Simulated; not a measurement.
# ZrTe4Ag2K2, PBE: a self-consistent calculation at fixed positions

Program: an electronic-structure code (development build), plane waves with its own PAW datasets. The cell is a known structure type with other elements put in, at an estimated volume. It was generated, and needn't be a real material.

## Input

Lengths are in Å, energies in eV and positions fractional. Keys for the starting density, mixing and convergence are left out.

```yaml
crystal:
  lattice:
    - [6.493913, 0.0, 0.0]
    - [3.246957, -7.565588, 0.0]
    - [0.0, 0.0, -6.503892]
  atoms:
    - { symbol: Zr, position: [0.0, 0.0, 0.0] }
    - { symbol: Te, position: [0.13618, 0.21242, 0.24098] }
    - { symbol: Te, position: [0.86382, 0.78758, 0.24098] }
    - { symbol: Te, position: [0.3486, 0.78758, 0.75902] }
    - { symbol: Te, position: [0.6514, 0.21242, 0.75902] }
    - { symbol: Ag, position: [0.0, 0.0, 0.5] }
    - { symbol: Ag, position: [0.5, 0.0, 0.0] }
    - { symbol: K, position: [0.5, 0.5, 0.2603] }
    - { symbol: K, position: [0.0, 0.5, 0.7397] }
kpoints:
  mp_grid: { grid: [3, 3, 3], shift: [0.0, 0.0, 0.0] }
magnetization:
  spin_polarized: false
scf:
  occupations: { method: fermi_dirac }
  lower_state_search: "off"
hamiltonian:
  pseudopotentials: { kind: paw }
  xc: pbe
basis:
  ecutwfc: 420
```

## Result

- Free energy: -50367.1677 eV per cell, -5596.3520 eV per atom (its zero depends on the PAW datasets)
- Energy extrapolated to zero smearing: -50367.1676 eV per cell
- Valence electrons: 132
- k-points at the start of the run: 8
- Spin: not polarised

Electrons near each atom are the smooth valence density's integral over a sphere (radii in Å: Zr 1.40, Te 1.40, Ag 1.40, K 1.40). The spheres may overlap, only waves up to 11 Å⁻¹ are summed, and the values aren't ionic charges.

| Atom | Electrons |
|---|---|
| Zr 1 | 10.07 |
| Te 2 | 14.20 |
| Te 3 | 14.20 |
| Te 4 | 14.20 |
| Te 5 | 14.20 |
| Ag 6 | 18.07 |
| Ag 7 | 18.08 |
| K 8 | 7.79 |
| K 9 | 7.79 |

Long-wave Fourier components of the smooth valence density, as its integral over the cell times exp(-iG·r), in electrons:

| h k l | d, Å | Re | Im |
|---|---|---|---|
| 0 1 0 | 7.566 | 43.8 | 0.00 |
| 0 0 1 | 6.504 | 12.2 | 0.00 |
| 1 0 0 | 5.968 | 11.7 | 0.00 |
| 1 1 0 | 5.968 | 11.7 | 0.00 |
| 0 1 1 | 4.932 | 10.3 | 0.00 |
| 0 1 -1 | 4.932 | 10.3 | 0.00 |
| 1 0 1 | 4.397 | -22.5 | -17.3 |
| 1 0 -1 | 4.397 | -22.5 | 17.3 |
| 1 1 1 | 4.397 | -22.5 | 17.3 |
| 1 1 -1 | 4.397 | -22.5 | -17.3 |
| 1 -1 0 | 3.983 | 6.62 | 0.00 |
| 1 2 0 | 3.983 | 6.62 | 0.00 |
| 0 2 0 | 3.783 | 8.31 | 0.00 |
| 1 -1 1 | 3.397 | -20.8 | -48.8 |

This state isn't known to be the ground state.
